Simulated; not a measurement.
# Cl, a composed functional: a self-consistent calculation at fixed positions

Program: an electronic-structure code (development build), plane waves with its own PAW datasets. The system is an isolated atom, molecule or cluster in a periodic box.

## Input

Lengths are in Å, energies in eV and positions fractional. Keys for the starting density, mixing and convergence are left out.

```yaml
crystal:
  lattice:
    - [9.477434, 0.0, 0.0]
    - [0.0, 9.60417, 0.0]
    - [0.0, 0.0, 9.737831]
  atoms:
    - { symbol: Cl, position: [0.5, 0.5, 0.5], spin: 1.0 }
kpoints:
  mp_grid: { grid: [1, 1, 1], shift: [0.0, 0.0, 0.0] }
magnetization:
  spin_polarized: true
scf:
  occupations: { method: methfessel_paxton, width: 0.0732 }
hamiltonian:
  pseudopotentials: { kind: paw }
  xc:
    exchange: { pbe: { weight: 1.0, kappa: 0.638, mu: 0.1961 } }
    correlation: lda
basis:
  ecutwfc: 420
```

## Result

- Free energy: -1089.8290 eV per cell, -1089.8290 eV per atom (its zero depends on the PAW datasets)
- Energy extrapolated to zero smearing: -1089.8306 eV per cell
- Valence electrons: 7
- k-points at the start of the run: 1 (the crystal's symmetry wasn't imposed)
- Spin: collinear
- Total spin moment of the cell: about 1.0 μB

Electrons near each atom are the smooth valence density's integral over a sphere (radii in Å: Cl 1.28). The spheres may overlap, only waves up to 11 Å⁻¹ are summed, and the values aren't ionic charges. The spin moments are the program's own, from other spheres that don't overlap.

| Atom | Electrons | Spin moment, μB |
|---|---|---|
| Cl 1 | 5.81 | 1.00 |

Long-wave Fourier components of the smooth valence density, as its integral over the cell times exp(-iG·r), in electrons:

| h k l | d, Å | Re | Im |
|---|---|---|---|
| 0 0 1 | 9.738 | -6.49 | 0.00 |
| 0 1 0 | 9.604 | -6.51 | 0.00 |
| 1 0 0 | 9.477 | -6.50 | 0.00 |
| 0 1 1 | 6.838 | 6.02 | 0.00 |
| 0 1 -1 | 6.838 | 6.09 | 0.00 |
| 1 0 1 | 6.792 | 6.07 | 0.00 |
| 1 0 -1 | 6.792 | 6.00 | 0.00 |
| 1 1 0 | 6.746 | 5.98 | 0.00 |
| 1 -1 0 | 6.746 | 6.13 | 0.00 |
| 1 1 1 | 5.545 | -5.55 | 0.00 |
| 1 1 -1 | 5.545 | -5.56 | 0.00 |
| 1 -1 1 | 5.545 | -5.76 | 0.00 |
| 1 -1 -1 | 5.545 | -5.63 | 0.00 |
| 0 0 2 | 4.869 | 5.21 | 0.00 |

This state isn't known to be the ground state.
